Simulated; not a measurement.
# Nd2O2Pb2, a composed functional: a self-consistent calculation at fixed positions

Program: an electronic-structure code (development build), plane waves with its own PAW datasets. The cell is a known structure type with other elements put in, at an estimated volume. It was generated, and needn't be a real material.

## Input

Lengths are in Å, energies in eV and positions fractional. Keys for the starting density, mixing and convergence are left out.

```yaml
crystal:
  lattice:
    - [4.048826, 0.0, 0.0]
    - [0.0, 4.048826, 0.0]
    - [0.0, 0.0, 7.679365]
  atoms:
    - { symbol: Nd, position: [0.0, 0.5, 0.16] }
    - { symbol: Nd, position: [0.5, 0.0, 0.84] }
    - { symbol: O, position: [0.0, 0.0, 0.0] }
    - { symbol: O, position: [0.5, 0.5, 0.0] }
    - { symbol: Pb, position: [0.0, 0.5, 0.64] }
    - { symbol: Pb, position: [0.5, 0.0, 0.36] }
kpoints:
  mp_grid: { grid: [3, 3, 1], shift: [0, 0, 0] }
magnetization:
  spin_polarized: false
scf:
  occupations: { method: gaussian, width: 0.1129 }
hamiltonian:
  pseudopotentials: { kind: paw }
  xc: { exchange: pbe, correlation: pbe, exx: { coeff: 0.444 } }
basis:
  ecutwfc: 420
```

## Result

The hybrid ran on the mesh above. Its free energy and density were then corrected to a 5×5×3 mesh, by adding the change that a PBE run showed between the two meshes.

- Free energy: -39614.3745 eV per cell, -6602.3957 eV per atom (its zero depends on the PAW datasets)
- Valence electrons: 68
- Spin: not polarised

Electrons near each atom are the smooth valence density's integral over a sphere (radii in Å: Nd 1.40, O 0.95, Pb 1.40). The spheres may overlap, only waves up to 11 Å⁻¹ are summed, and the values aren't ionic charges.

| Atom | Electrons |
|---|---|
| Nd 1 | 11.52 |
| Nd 2 | 11.53 |
| O 3 | 5.74 |
| O 4 | 5.75 |
| Pb 5 | 12.03 |
| Pb 6 | 12.02 |

Long-wave Fourier components of the smooth valence density, as its integral over the cell times exp(-iG·r), in electrons:

| h k l | d, Å | Re | Im |
|---|---|---|---|
| 0 0 1 | 7.679 | 8.64 | 0.03 |
| 0 1 0 | 4.049 | 0.09 | 0.00 |
| 1 0 0 | 4.049 | -0.04 | 0.01 |
| 0 0 2 | 3.840 | -0.36 | -0.09 |
| 0 1 1 | 3.582 | 0.00 | -0.21 |
| 0 1 -1 | 3.582 | 0.00 | 0.20 |
| 1 0 1 | 3.582 | 0.00 | 0.17 |
| 1 0 -1 | 3.582 | 0.01 | -0.14 |
| 1 1 0 | 2.863 | -17.4 | -0.01 |
| 1 -1 0 | 2.863 | -17.4 | -0.01 |
| 0 1 2 | 2.786 | -0.01 | 24.2 |
| 0 1 -2 | 2.786 | 0.00 | -24.1 |
| 1 0 2 | 2.786 | -0.02 | -24.2 |
| 1 0 -2 | 2.786 | -0.03 | 24.2 |

A later search on this cell and these settings reached a state 155 meV per atom lower, so the state above isn't the ground state.
